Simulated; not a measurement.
# TaS2, PBE: a self-consistent calculation at fixed positions

Program: an electronic-structure code (development build), plane waves with its own PAW datasets. The cell is a known structure type with other elements put in, at an estimated volume. It was generated, and needn't be a real material.

## Input

Lengths are in Å, energies in eV and positions fractional. Keys for the starting density, mixing and convergence are left out.

```yaml
crystal:
  lattice:
    - [3.442942, 0.0, 0.0]
    - [-1.721471, 2.981678, 0.0]
    - [0.0, 0.0, 5.977833]
  atoms:
    - { symbol: Ta, position: [0.0, 0.0, 0.0] }
    - { symbol: S, position: [0.33333, 0.66667, 0.2491] }
    - { symbol: S, position: [0.66667, 0.33333, 0.7509] }
kpoints:
  mp_grid: { grid: [6, 6, 3], shift: [0.0, 0.0, 0.0] }
magnetization:
  spin_polarized: false
scf:
  occupations: { method: fermi_dirac }
  lower_state_search: "off"
hamiltonian:
  pseudopotentials: { kind: paw }
  xc: pbe
basis:
  ecutwfc: 420
```

## Result

- Free energy: -11739.4736 eV per cell, -3913.1579 eV per atom (its zero depends on the PAW datasets)
- Energy extrapolated to zero smearing: -11739.4426 eV per cell
- Valence electrons: 25
- k-points at the start of the run: 17
- Spin: not polarised

Electrons near each atom are the smooth valence density's integral over a sphere (radii in Å: Ta 1.40, S 1.32). The spheres may overlap, only waves up to 11 Å⁻¹ are summed, and the values aren't ionic charges.

| Atom | Electrons |
|---|---|
| Ta 1 | 11.24 |
| S 2 | 5.46 |
| S 3 | 5.46 |

Long-wave Fourier components of the smooth valence density, as its integral over the cell times exp(-iG·r), in electrons:

| h k l | d, Å | Re | Im |
|---|---|---|---|
| 0 0 1 | 5.978 | 10.6 | 0.00 |
| 0 0 2 | 2.989 | 1.24 | 0.00 |
| 0 1 0 | 2.982 | 3.87 | 0.00 |
| 1 0 0 | 2.982 | 3.87 | 0.00 |
| 1 -1 0 | 2.982 | 3.87 | 0.00 |
| 0 1 1 | 2.668 | 9.16 | 0.00 |
| 0 1 -1 | 2.668 | 1.94 | 0.00 |
| 1 0 1 | 2.668 | 1.94 | 0.00 |
| 1 0 -1 | 2.668 | 9.16 | 0.00 |
| 1 -1 1 | 2.668 | 9.16 | 0.00 |
| 1 -1 -1 | 2.668 | 1.94 | 0.00 |
| 0 1 2 | 2.111 | 4.98 | 0.00 |
| 0 1 -2 | 2.111 | 4.73 | 0.00 |
| 1 0 2 | 2.111 | 4.73 | 0.00 |

This state isn't known to be the ground state.
